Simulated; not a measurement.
# Pb2Ti2O6, r2SCAN: a self-consistent calculation at fixed positions

Program: an electronic-structure code (development build), plane waves with its own PAW datasets. The cell matches entry 2107526 of the Crystallography Open Database, at 1.040 times its volume per atom.

## Input

Lengths are in Å, energies in eV and positions fractional. Keys for the starting density, mixing and convergence are left out.

```yaml
crystal:
  lattice:
    - [3.99576582, 0.0, 0.0]
    - [0.0, 7.99153163, 0.0]
    - [0.0, 0.0, 4.09364612]
  atoms:
    - { symbol: Pb, position: [0.0, 0.0, 0.0] }
    - { symbol: Pb, position: [0.0, 0.5, 0.0] }
    - { symbol: Ti, position: [0.5, 0.25, 0.525] }
    - { symbol: Ti, position: [0.5, 0.75, 0.525] }
    - { symbol: O, position: [0.5, 0.25, 0.072] }
    - { symbol: O, position: [0.5, 0.75, 0.072] }
    - { symbol: O, position: [0.5, 0.0, 0.572] }
    - { symbol: O, position: [0.5, 0.5, 0.572] }
    - { symbol: O, position: [0.0, 0.25, 0.572] }
    - { symbol: O, position: [0.0, 0.75, 0.572] }
kpoints:
  mp_grid: { grid: [5, 3, 5], shift: [0.0, 0.0, 0.0] }
magnetization:
  spin_polarized: false
scf:
  occupations: { method: cold, width: 0.0304 }
hamiltonian:
  pseudopotentials: { kind: paw }
  xc: r2scan
basis:
  ecutwfc: 500
```

## Result

- Free energy: -32271.4647 eV per cell, -3227.1465 eV per atom (its zero depends on the PAW datasets)
- Energy extrapolated to zero smearing: -32271.4647 eV per cell
- Valence electrons: 88
- k-points at the start of the run: 18
- Spin: not polarised

Electrons near each atom are the smooth valence density's integral over a sphere (radii in Å: Pb 1.40, Ti 1.40, O 0.95). The spheres may overlap, only waves up to 11 Å⁻¹ are summed, and the values aren't ionic charges.

| Atom | Electrons |
|---|---|
| Pb 1 | 11.75 |
| Pb 2 | 11.75 |
| Ti 3 | 11.63 |
| Ti 4 | 11.63 |
| O 5 | 5.69 |
| O 6 | 5.69 |
| O 7 | 5.70 |
| O 8 | 5.70 |
| O 9 | 5.70 |
| O 10 | 5.70 |

Long-wave Fourier components of the smooth valence density, as its integral over the cell times exp(-iG·r), in electrons:

| h k l | d, Å | Re | Im |
|---|---|---|---|
| 0 0 1 | 4.094 | -7.47 | 7.17 |
| 1 0 0 | 3.996 | -8.68 | 0.00 |
| 0 2 0 | 3.996 | -8.68 | 0.00 |
| 1 0 1 | 2.859 | 19.8 | 1.70 |
| 1 0 -1 | 2.859 | 19.8 | -1.70 |
| 0 2 1 | 2.859 | 19.8 | 1.70 |
| 0 2 -1 | 2.859 | 19.8 | -1.70 |
| 1 2 0 | 2.825 | 18.8 | 0.00 |
| 1 -2 0 | 2.825 | 18.8 | 0.00 |
| 1 2 1 | 2.325 | 19.5 | -7.92 |
| 1 2 -1 | 2.325 | 19.5 | 7.92 |
| 1 -2 1 | 2.325 | 19.5 | -7.92 |
| 1 -2 -1 | 2.325 | 19.5 | 7.92 |
| 0 0 2 | 2.047 | 29.9 | -17.9 |

This state isn't known to be the ground state.
